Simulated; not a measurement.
# O4H2, PBE: a self-consistent calculation at fixed positions

Program: an electronic-structure code (development build), plane waves with its own PAW datasets. The cell is a known structure type with other elements put in, at an estimated volume. It was generated, and needn't be a real material.

## Input

Lengths are in Å, energies in eV and positions fractional. Keys for the starting density, mixing and convergence are left out.

```yaml
crystal:
  lattice:
    - [4.138287, 0.0, 0.0]
    - [0.0, 4.138287, 0.0]
    - [0.0, 0.0, 2.668699]
  atoms:
    - { symbol: O, position: [0.327, 0.327, 0.0] }
    - { symbol: O, position: [0.173, 0.827, 0.5] }
    - { symbol: O, position: [0.673, 0.673, 0.0] }
    - { symbol: O, position: [0.827, 0.173, 0.5] }
    - { symbol: H, position: [0.0, 0.0, 0.0] }
    - { symbol: H, position: [0.5, 0.5, 0.5] }
kpoints:
  mp_grid: { grid: [4, 4, 7], shift: [0.5, 0.5, 0.5] }
magnetization:
  spin_polarized: false
scf:
  occupations: { method: gaussian, width: 0.1218 }
  lower_state_search: "off"
hamiltonian:
  pseudopotentials: { kind: paw }
  xc: pbe
basis:
  ecutwfc: 420
```

## Result

- Free energy: -2282.4951 eV per cell, -380.4158 eV per atom (its zero depends on the PAW datasets)
- Energy extrapolated to zero smearing: -2282.4651 eV per cell
- Valence electrons: 26
- k-points at the start of the run: 12
- Spin: not polarised

Electrons near each atom are the smooth valence density's integral over a sphere (radii in Å: O 0.95, H 0.66). The spheres may overlap, only waves up to 11 Å⁻¹ are summed, and the values aren't ionic charges.

| Atom | Electrons |
|---|---|
| O 1 | 5.19 |
| O 2 | 5.19 |
| O 3 | 5.19 |
| O 4 | 5.19 |
| H 5 | 0.41 |
| H 6 | 0.41 |

Long-wave Fourier components of the smooth valence density, as its integral over the cell times exp(-iG·r), in electrons:

| h k l | d, Å | Re | Im |
|---|---|---|---|
| 1 1 0 | 2.926 | 4.34 | 0.00 |
| 1 -1 0 | 2.926 | 4.34 | 0.00 |
| 0 1 1 | 2.243 | -5.48 | 0.00 |
| 0 1 -1 | 2.243 | -5.48 | 0.00 |
| 1 0 1 | 2.243 | -5.48 | 0.00 |
| 1 0 -1 | 2.243 | -5.48 | 0.00 |
| 0 2 0 | 2.069 | -6.26 | 0.00 |
| 2 0 0 | 2.069 | -6.26 | 0.00 |
| 1 1 1 | 1.972 | -8.68 | 0.00 |
| 1 1 -1 | 1.972 | -8.68 | 0.00 |
| 1 -1 1 | 1.972 | 8.68 | 0.00 |
| 1 -1 -1 | 1.972 | 8.68 | 0.00 |
| 1 2 0 | 1.851 | 7.63 | 0.00 |
| 1 -2 0 | 1.851 | -7.63 | 0.00 |

This state isn't known to be the ground state.
